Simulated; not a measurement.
# S4Na6Au2, r2SCAN: a self-consistent calculation at fixed positions

Program: an electronic-structure code (development build), plane waves with its own PAW datasets. The cell is a crystal's, with a point defect. It was generated, and needn't be a real material.

## Input

Lengths are in Å, energies in eV and positions fractional. Keys for the starting density, mixing and convergence are left out.

```yaml
crystal:
  lattice:
    - [3.766736, 2.18535, 5.477806]
    - [-3.802381, 2.187456, 5.501419]
    - [-0.015998, -4.388016, 5.495635]
  atoms:
    - { symbol: S, position: [0.098699, 0.135687, 0.143231] }
    - { symbol: S, position: [0.343902, 0.399761, 0.375365] }
    - { symbol: Na, position: [0.789104, 0.893236, 0.846627] }
    - { symbol: S, position: [0.635803, 0.649261, 0.595028] }
    - { symbol: Na, position: [0.968371, 0.546353, 0.243853] }
    - { symbol: S, position: [0.222527, 0.009852, 0.500619] }
    - { symbol: Na, position: [0.556482, 0.261006, 0.961955] }
    - { symbol: Na, position: [0.974153, 0.445929, 0.770654] }
    - { symbol: Na, position: [0.745385, 0.044727, 0.464832] }
    - { symbol: Na, position: [0.452845, 0.747828, 0.023598] }
    - { symbol: Au, position: [0.986207, 0.981746, 0.020256] }
    - { symbol: Au, position: [0.476877, 0.524115, 0.496435] }
kpoints:
  mp_grid: { grid: [3, 3, 3], shift: [0.0, 0.0, 0.0] }
magnetization:
  spin_polarized: false
scf:
  occupations: { method: gaussian, width: 0.0105 }
  lower_state_search: "off"
hamiltonian:
  pseudopotentials: { kind: paw }
  xc: r2scan
basis:
  ecutwfc: 500
```

## Result

- Free energy: -38884.7347 eV per cell, -3240.3946 eV per atom (its zero depends on the PAW datasets)
- Energy extrapolated to zero smearing: -38884.7345 eV per cell
- Valence electrons: 116
- k-points at the start of the run: 14
- Spin: not polarised

Electrons near each atom are the smooth valence density's integral over a sphere (radii in Å: S 1.32, Na 1.40, Au 1.40). The spheres may overlap, only waves up to 11 Å⁻¹ are summed, and the values aren't ionic charges.

| Atom | Electrons |
|---|---|
| S 1 | 5.49 |
| S 2 | 5.66 |
| Na 3 | 8.43 |
| S 4 | 5.62 |
| Na 5 | 8.32 |
| S 6 | 5.00 |
| Na 7 | 8.26 |
| Na 8 | 8.30 |
| Na 9 | 8.29 |
| Na 10 | 8.29 |
| Au 11 | 18.10 |
| Au 12 | 18.39 |

Long-wave Fourier components of the smooth valence density, as the integral over the cell of the density times exp(-iG·r), in electrons:

| h k l | d, Å | Re | Im |
|---|---|---|---|
| 0 0 1 | 6.110 | 4.05 | -1.74 |
| 0 1 0 | 6.105 | -0.60 | 3.86 |
| 1 0 0 | 6.080 | 1.41 | 10.0 |
| 1 1 1 | 5.492 | 1.37 | -3.39 |
| 0 1 1 | 5.147 | 25.0 | 1.63 |
| 1 1 0 | 5.134 | 21.2 | 5.35 |
| 1 0 1 | 5.121 | 13.8 | 0.27 |
| 0 1 -1 | 3.794 | 25.9 | 0.82 |
| 1 0 -1 | 3.792 | 31.0 | 5.51 |
| 1 -1 0 | 3.784 | 24.6 | 11.6 |
| 1 2 1 | 3.495 | 14.2 | -6.24 |
| 1 1 2 | 3.493 | 23.9 | 0.04 |
| 2 1 1 | 3.478 | 19.0 | -0.59 |
| 1 1 -1 | 3.223 | 0.95 | 4.05 |

This state isn't known to be the ground state.
